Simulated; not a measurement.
# Sr2Mo2, a composed functional: a self-consistent calculation at fixed positions

Program: an electronic-structure code (development build), plane waves with its own PAW datasets. The cell is a known structure type with other elements put in, at an estimated volume. It was generated, and needn't be a real material.

## Input

Lengths are in Å, energies in eV and positions fractional. Keys for the starting density, mixing and convergence are left out.

```yaml
crystal:
  lattice:
    - [4.74931873, 0.0, 0.0]
    - [2.37465987, -5.66181526, 0.0]
    - [0.0, 0.0, -4.23975544]
  atoms:
    - { symbol: Sr, position: [0.132, 0.736, 0.75], spin: 0.0 }
    - { symbol: Sr, position: [0.868, 0.264, 0.25], spin: 0.0 }
    - { symbol: Mo, position: [0.422, 0.156, 0.75], spin: 2.0 }
    - { symbol: Mo, position: [0.578, 0.844, 0.25], spin: 2.0 }
kpoints:
  mp_grid: { grid: [4, 3, 4], shift: [0, 0, 0] }
magnetization:
  spin_polarized: true
scf:
  occupations: { method: fermi_dirac, width: 0.067 }
hamiltonian:
  pseudopotentials: { kind: paw }
  xc: { preset: r2scan0, exx: 0.247 }
basis:
  ecutwfc: 500
```

## Result

- Free energy: -17038.2435 eV per cell, -4259.5609 eV per atom (its zero depends on the PAW datasets)
- Energy extrapolated to zero smearing: -17038.2428 eV per cell
- Valence electrons: 48
- k-points at the start of the run: 21
- Spin: collinear
- Total spin moment of the cell: about 0.0 μB

Electrons near each atom are the smooth valence density's integral over a sphere (radii in Å: Sr 1.40, Mo 1.40). The spheres may overlap, only waves up to 11 Å⁻¹ are summed, and the values aren't ionic charges. The spin moments are the program's own, from other spheres that don't overlap.

| Atom | Electrons | Spin moment, μB |
|---|---|---|
| Sr 1 | 8.11 | 0.00 |
| Sr 2 | 8.11 | 0.00 |
| Mo 3 | 12.49 | 2.71 |
| Mo 4 | 12.49 | -2.73 |

Long-wave Fourier components of the smooth valence density, as its integral over the cell times exp(-iG·r), in electrons:

| h k l | d, Å | Re | Im |
|---|---|---|---|
| 0 1 0 | 5.662 | 11.8 | 0.00 |
| 1 1 0 | 4.380 | -9.44 | 0.00 |
| 1 0 0 | 4.380 | -9.44 | 0.00 |
| 0 1 1 | 3.394 | 3.81 | 0.01 |
| 0 1 -1 | 3.394 | -3.81 | -0.01 |
| 1 0 1 | 3.046 | 14.1 | 0.00 |
| 1 0 -1 | 3.046 | -14.1 | 0.00 |
| 1 1 1 | 3.046 | -14.1 | 0.00 |
| 1 1 -1 | 3.046 | 14.1 | 0.00 |
| 1 -1 0 | 2.955 | -8.90 | 0.01 |
| 1 2 0 | 2.955 | -8.90 | -0.01 |
| 0 2 0 | 2.831 | -13.7 | -0.01 |
| 1 -1 1 | 2.424 | 16.0 | 0.00 |
| 1 -1 -1 | 2.424 | -16.0 | 0.00 |

This state isn't known to be the ground state.
